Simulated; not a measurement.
# Nd4Au2, r2SCAN +U: a self-consistent calculation at fixed positions

Program: an electronic-structure code (development build), plane waves with its own PAW datasets. The cell is a known structure type with other elements put in, at an estimated volume. It was generated, and needn't be a real material.

## Input

Lengths are in Å, energies in eV and positions fractional. Keys for the starting density, mixing and convergence are left out.

```yaml
crystal:
  lattice:
    - [0.0, 0.0, 6.047453]
    - [3.767415, -3.767415, 3.023727]
    - [3.767415, 3.767415, -3.023727]
  atoms:
    - { symbol: Nd, position: [0.6588, 0.5, 0.8176], spin: 3.0 }
    - { symbol: Nd, position: [0.1588, 0.1824, 0.5], spin: 3.0 }
    - { symbol: Nd, position: [0.3412, 0.5, 0.1824], spin: 3.0 }
    - { symbol: Nd, position: [0.8412, 0.8176, 0.5], spin: 3.0 }
    - { symbol: Au, position: [0.25, 0.0, 0.0], spin: 0.0 }
    - { symbol: Au, position: [0.75, 0.0, 0.0], spin: 0.0 }
kpoints:
  mp_grid: { grid: [4, 4, 4], shift: [0.0, 0.0, 0.0] }
magnetization:
  spin_polarized: true
  magnetic_field: 123.72
scf:
  occupations: { method: fermi_dirac }
hamiltonian:
  pseudopotentials: { kind: paw }
  xc: r2scan
  hubbard:
    projectors: all-electron-ortho-atomic
    sites: [{ species: Nd, l: f, u_eff: 3.67 }]
basis:
  ecutwfc: 500
```

## Result

- Free energy: -55710.1809 eV per cell, -9285.0301 eV per atom (its zero depends on the PAW datasets)
- Energy extrapolated to zero smearing: -55710.0691 eV per cell
- Valence electrons: 94
- k-points at the start of the run: 36 (the crystal's symmetry wasn't imposed)
- Spin: collinear
- Total spin moment of the cell: about 16.2 μB

Electrons near each atom are the smooth valence density's integral over a sphere (radii in Å: Nd 1.40, Au 1.40). The spheres may overlap, only waves up to 11 Å⁻¹ are summed, and the values aren't ionic charges. The spin moments are the program's own, from other spheres that don't overlap.

| Atom | Electrons | Spin moment, μB |
|---|---|---|
| Nd 1 | 11.47 | 3.43 |
| Nd 2 | 11.47 | 3.43 |
| Nd 3 | 11.47 | 3.44 |
| Nd 4 | 11.47 | 3.43 |
| Au 5 | 17.92 | 0.03 |
| Au 6 | 17.92 | 0.03 |

Long-wave Fourier components of the smooth valence density, as its integral over the cell times exp(-iG·r), in electrons:

| h k l | d, Å | Re | Im |
|---|---|---|---|
| 0 0 1 | 5.328 | 19.9 | 0.01 |
| 0 1 0 | 5.328 | 19.9 | 0.00 |
| 0 1 1 | 3.767 | 14.2 | 0.01 |
| 0 1 -1 | 3.767 | 14.2 | -0.01 |
| 2 1 -1 | 3.024 | 2.33 | 0.00 |
| 1 1 -2 | 2.944 | -19.3 | -0.01 |
| 1 2 -1 | 2.944 | 19.3 | 0.00 |
| 1 0 -2 | 2.944 | 19.3 | 0.01 |
| 1 2 0 | 2.944 | -19.3 | 0.00 |
| 1 1 1 | 2.944 | 19.3 | -0.01 |
| 1 -1 -1 | 2.944 | -19.3 | 0.00 |
| 1 0 1 | 2.944 | -19.3 | 0.01 |
| 1 -1 0 | 2.944 | 19.3 | 0.00 |
| 0 0 2 | 2.664 | 24.5 | -0.01 |

This state isn't known to be the ground state. An open f shell has many self-consistent states, and a run often ends in a higher one.
